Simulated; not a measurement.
# Bi4F12, a composed functional: a self-consistent calculation at fixed positions

Program: an electronic-structure code (development build), plane waves with its own PAW datasets. The cell is a slab in vacuum. It was generated, and needn't be a real material.

## Input

Lengths are in Å, energies in eV and positions fractional. Keys for the starting density, mixing and convergence are left out.

```yaml
crystal:
  lattice:
    - [4.848893, 0.0, 0.0]
    - [0.00861, -6.672226, 0.0]
    - [0.0, 0.0, 19.01149]
  atoms:
    - { symbol: Bi, position: [0.915267, 0.374365, 0.036833] }
    - { symbol: Bi, position: [0.375765, 0.16041, 0.221639] }
    - { symbol: Bi, position: [0.4928, 0.82772, 0.026423] }
    - { symbol: Bi, position: [0.05737, 0.678616, 0.201714] }
    - { symbol: F, position: [0.652851, 0.205977, 0.331826] }
    - { symbol: F, position: [0.069485, 0.35279, 0.293607] }
    - { symbol: F, position: [0.801308, 0.658326, 0.093902] }
    - { symbol: F, position: [0.344743, 0.836791, 0.153018] }
    - { symbol: F, position: [0.445634, 0.885924, 0.296199] }
    - { symbol: F, position: [0.870481, 0.720151, 0.311651] }
    - { symbol: F, position: [0.138274, 0.358246, 0.157223] }
    - { symbol: F, position: [0.660038, 0.225665, 0.097283] }
    - { symbol: F, position: [0.412503, 0.524881, 0.044403] }
    - { symbol: F, position: [0.897733, 0.002532, 0.219428] }
    - { symbol: F, position: [0.150473, 0.039958, 0.032286] }
    - { symbol: F, position: [0.690443, 0.49262, 0.218952] }
kpoints:
  mp_grid: { grid: [4, 3, 1], shift: [0.5, 0.5, 0.0] }
magnetization:
  spin_polarized: false
scf:
  occupations: { method: methfessel_paxton, width: 0.0298 }
  lower_state_search: "off"
hamiltonian:
  pseudopotentials: { kind: paw }
  xc: { exchange: rpw86, correlation: pbe }
basis:
  ecutwfc: 420
```

## Result

- Free energy: -59702.7363 eV per cell, -3731.4210 eV per atom (its zero depends on the PAW datasets)
- Energy extrapolated to zero smearing: -59702.7353 eV per cell
- Valence electrons: 144
- k-points at the start of the run: 6
- Spin: not polarised

Electrons near each atom are the smooth valence density's integral over a sphere (radii in Å: Bi 1.40, F 0.96). The spheres may overlap, only waves up to 11 Å⁻¹ are summed, and the values aren't ionic charges.

| Atom | Electrons |
|---|---|
| Bi 1 | 12.68 |
| Bi 2 | 12.43 |
| Bi 3 | 12.66 |
| Bi 4 | 12.70 |
| F 5 | 6.43 |
| F 6 | 6.53 |
| F 7 | 6.72 |
| F 8 | 6.77 |
| F 9 | 6.52 |
| F 10 | 6.49 |
| F 11 | 6.74 |
| F 12 | 6.73 |
| F 13 | 6.72 |
| F 14 | 6.65 |
| F 15 | 6.67 |
| F 16 | 6.67 |

Long-wave Fourier components of the smooth valence density, as its integral over the cell times exp(-iG·r), in electrons:

| h k l | d, Å | Re | Im |
|---|---|---|---|
| 0 0 1 | 19.012 | 60.8 | -96.7 |
| 0 0 2 | 9.506 | -19.7 | -42.0 |
| 0 1 0 | 6.672 | -3.61 | 0.58 |
| 0 0 3 | 6.337 | 13.8 | 2.42 |
| 0 1 1 | 6.296 | -7.58 | 4.43 |
| 0 1 -1 | 6.296 | -5.34 | 2.61 |
| 0 1 2 | 5.461 | -2.18 | 9.98 |
| 0 1 -2 | 5.461 | -7.50 | -5.59 |
| 1 0 0 | 4.849 | 1.71 | 1.19 |
| 0 0 4 | 4.753 | 27.5 | -22.8 |
| 1 0 1 | 4.699 | -1.56 | -8.08 |
| 1 0 -1 | 4.699 | -1.62 | 1.55 |
| 0 1 3 | 4.595 | 2.68 | 6.42 |
| 0 1 -3 | 4.595 | 3.24 | -9.49 |

This state isn't known to be the ground state.
